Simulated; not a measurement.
# ZrTe, a composed functional: a self-consistent calculation at fixed positions

Program: an electronic-structure code (development build), plane waves with its own PAW datasets. The cell is a known structure type with other elements put in, at an estimated volume. It was generated, and needn't be a real material.

## Input

Lengths are in Å, energies in eV and positions fractional. Keys for the starting density, mixing and convergence are left out.

```yaml
crystal:
  lattice:
    - [0.0, 2.823332, 2.823332]
    - [2.823332, 0.0, 2.823332]
    - [2.823332, 2.823332, 0.0]
  atoms:
    - { symbol: Zr, position: [0.5, 0.5, 0.5] }
    - { symbol: Te, position: [0.0, 0.0, 0.0] }
kpoints:
  mp_grid: { grid: [6, 6, 6], shift: [0.0, 0.0, 0.0] }
magnetization:
  spin_polarized: false
scf:
  occupations: { method: fermi_dirac }
  lower_state_search: "off"
hamiltonian:
  pseudopotentials: { kind: paw }
  xc: { exchange: { pbe: 0.47, rpbe: 0.53 }, correlation: pbesol }
basis:
  ecutwfc: 420
```

## Result

- Free energy: -11190.1671 eV per cell, -5595.0835 eV per atom (its zero depends on the PAW datasets)
- Energy extrapolated to zero smearing: -11190.1291 eV per cell
- Valence electrons: 28
- k-points at the start of the run: 16
- Spin: not polarised

Electrons near each atom are the smooth valence density's integral over a sphere (radii in Å: Zr 1.40, Te 1.40). The spheres may overlap, only waves up to 11 Å⁻¹ are summed, and the values aren't ionic charges.

| Atom | Electrons |
|---|---|
| Zr 1 | 10.23 |
| Te 2 | 14.49 |

Long-wave Fourier components of the smooth valence density, as the integral over the cell of the density times exp(-iG·r), in electrons:

| h k l | d, Å | Re | Im |
|---|---|---|---|
| 0 0 1 | 3.260 | 3.57 | 0.00 |
| 0 1 0 | 3.260 | 3.57 | 0.00 |
| 1 0 0 | 3.260 | 3.57 | 0.00 |
| 1 1 1 | 3.260 | 3.57 | 0.00 |
| 0 1 1 | 2.823 | 14.4 | 0.00 |
| 1 0 1 | 2.823 | 14.4 | 0.00 |
| 1 1 0 | 2.823 | 14.4 | 0.00 |
| 1 2 1 | 1.996 | 9.12 | 0.00 |
| 2 1 1 | 1.996 | 9.12 | 0.00 |
| 0 1 -1 | 1.996 | 9.12 | 0.00 |
| 1 0 -1 | 1.996 | 9.12 | 0.00 |
| 1 1 2 | 1.996 | 9.12 | 0.00 |
| 1 -1 0 | 1.996 | 9.12 | 0.00 |
| 1 2 2 | 1.702 | 2.53 | 0.00 |

This state isn't known to be the ground state.
